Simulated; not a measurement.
# Pt4K2Hg6, r2SCAN: a self-consistent calculation at fixed positions

Program: an electronic-structure code (development build), plane waves with its own PAW datasets. The cell is a known structure type with other elements put in, at an estimated volume. It was generated, and needn't be a real material.

## Input

Lengths are in Å, energies in eV and positions fractional. Keys for the starting density, mixing and convergence are left out.

```yaml
crystal:
  lattice:
    - [3.634387, 6.294941, 0.0]
    - [-3.634387, 6.294941, 0.0]
    - [-3.634387, 2.09831, 7.491398]
  atoms:
    - { symbol: Pt, position: [0.0, 0.5, 0.0] }
    - { symbol: Pt, position: [0.5, 0.0, 0.0] }
    - { symbol: Pt, position: [0.5, 0.5, 0.0] }
    - { symbol: Pt, position: [0.0, 0.0, 0.0] }
    - { symbol: K, position: [0.1686, 0.6628, 0.5058] }
    - { symbol: K, position: [0.8314, 0.3372, 0.4942] }
    - { symbol: Hg, position: [0.1224, 0.7552, 0.8497] }
    - { symbol: Hg, position: [0.1224, 0.2727, 0.8497] }
    - { symbol: Hg, position: [0.6049, 0.2727, 0.8497] }
    - { symbol: Hg, position: [0.8776, 0.2448, 0.1503] }
    - { symbol: Hg, position: [0.3951, 0.7273, 0.1503] }
    - { symbol: Hg, position: [0.8776, 0.7273, 0.1503] }
kpoints:
  mp_grid: { grid: [3, 4, 3], shift: [0.0, 0.5, 0.5] }
magnetization:
  spin_polarized: false
scf:
  occupations: { method: fermi_dirac }
  lower_state_search: "off"
hamiltonian:
  pseudopotentials: { kind: paw }
  xc: r2scan
basis:
  ecutwfc: 500
```

## Result

- Free energy: -136185.4203 eV per cell, -11348.7850 eV per atom (its zero depends on the PAW datasets)
- Energy extrapolated to zero smearing: -136185.3649 eV per cell
- Valence electrons: 210
- k-points at the start of the run: 18
- Spin: not polarised

Electrons near each atom are the smooth valence density's integral over a sphere (radii in Å: Pt 1.40, K 1.40, Hg 1.40). The spheres may overlap, only waves up to 11 Å⁻¹ are summed, and the values aren't ionic charges.

| Atom | Electrons |
|---|---|
| Pt 1 | 17.65 |
| Pt 2 | 17.65 |
| Pt 3 | 17.65 |
| Pt 4 | 17.73 |
| K 5 | 7.84 |
| K 6 | 7.84 |
| Hg 7 | 19.17 |
| Hg 8 | 19.16 |
| Hg 9 | 19.16 |
| Hg 10 | 19.17 |
| Hg 11 | 19.16 |
| Hg 12 | 19.16 |

Long-wave Fourier components of the smooth valence density, as its integral over the cell times exp(-iG·r), in electrons:

| h k l | d, Å | Re | Im |
|---|---|---|---|
| 0 0 1 | 7.491 | 115 | 0.00 |
| 0 1 1 | 6.062 | 29.9 | 0.00 |
| 1 0 0 | 6.062 | 29.9 | 0.00 |
| 1 1 0 | 6.062 | 29.9 | 0.00 |
| 0 1 0 | 5.492 | -16.1 | 0.00 |
| 1 0 -1 | 5.492 | -16.1 | 0.00 |
| 1 1 1 | 5.492 | -16.1 | 0.00 |
| 0 1 2 | 4.192 | 25.3 | 0.00 |
| 1 1 -1 | 4.192 | 25.3 | 0.00 |
| 1 0 1 | 4.192 | 25.3 | 0.00 |
| 0 0 2 | 3.746 | 35.3 | 0.00 |
| 0 1 -1 | 3.658 | -20.6 | 0.00 |
| 1 0 -2 | 3.658 | -20.6 | 0.00 |
| 1 1 2 | 3.658 | -20.6 | 0.00 |

This state isn't known to be the ground state.
